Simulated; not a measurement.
# Ni2F4, r2SCAN: a self-consistent calculation at fixed positions

Program: an electronic-structure code (development build), plane waves with its own PAW datasets. The cell is a known structure type with other elements put in, at an estimated volume. It was generated, and needn't be a real material.

## Input

Lengths are in Å, energies in eV and positions fractional. Keys for the starting density, mixing and convergence are left out.

```yaml
crystal:
  lattice:
    - [4.6680362, 0.0, 0.0]
    - [0.0, 4.6680362, 0.0]
    - [0.0, 0.0, 3.06854142]
  atoms:
    - { symbol: Ni, position: [0.0, 0.0, 0.0], spin: 2.0 }
    - { symbol: Ni, position: [0.5, 0.5, 0.5], spin: -2.0 }
    - { symbol: F, position: [0.304, 0.304, 0.0] }
    - { symbol: F, position: [0.696, 0.696, 0.0] }
    - { symbol: F, position: [0.804, 0.196, 0.5] }
    - { symbol: F, position: [0.196, 0.804, 0.5] }
kpoints:
  mp_grid: { grid: [4, 4, 6], shift: [0.0, 0.0, 0.0] }
magnetization:
  spin_polarized: true
scf:
  occupations: { method: fermi_dirac, width: 0.0957 }
hamiltonian:
  pseudopotentials: { kind: paw }
  xc: r2scan
basis:
  ecutwfc: 500
```

## Result

- Free energy: -14931.5350 eV per cell, -2488.5892 eV per atom (its zero depends on the PAW datasets)
- Energy extrapolated to zero smearing: -14931.5350 eV per cell
- Valence electrons: 64
- k-points at the start of the run: 28
- Spin: collinear
- Total spin moment of the cell: about 0.0 μB

Electrons near each atom are the smooth valence density's integral over a sphere (radii in Å: Ni 1.38, F 0.96). The spheres may overlap, only waves up to 11 Å⁻¹ are summed, and the values aren't ionic charges. The spin moments are the program's own, from other spheres that don't overlap.

| Atom | Electrons | Spin moment, μB |
|---|---|---|
| Ni 1 | 17.53 | 1.71 |
| Ni 2 | 17.53 | -1.71 |
| F 3 | 6.76 | -0.04 |
| F 4 | 6.76 | -0.04 |
| F 5 | 6.76 | 0.04 |
| F 6 | 6.76 | 0.04 |

Long-wave Fourier components of the smooth valence density, as its integral over the cell times exp(-iG·r), in electrons:

| h k l | d, Å | Re | Im |
|---|---|---|---|
| 1 1 0 | 3.301 | 30.4 | 0.00 |
| 1 -1 0 | 3.301 | 30.4 | 0.00 |
| 0 1 1 | 2.564 | 18.2 | 0.00 |
| 0 1 -1 | 2.564 | 18.2 | 0.00 |
| 1 0 1 | 2.564 | 18.2 | 0.00 |
| 1 0 -1 | 2.564 | 18.2 | 0.00 |
| 0 2 0 | 2.334 | 9.10 | 0.00 |
| 2 0 0 | 2.334 | 9.10 | 0.00 |
| 1 1 1 | 2.247 | -16.0 | 0.00 |
| 1 1 -1 | 2.247 | -16.0 | 0.00 |
| 1 -1 1 | 2.247 | 16.0 | 0.00 |
| 1 -1 -1 | 2.247 | 16.0 | 0.00 |
| 1 2 0 | 2.088 | 9.92 | 0.00 |
| 1 -2 0 | 2.088 | -9.92 | 0.00 |

This state isn't known to be the ground state.
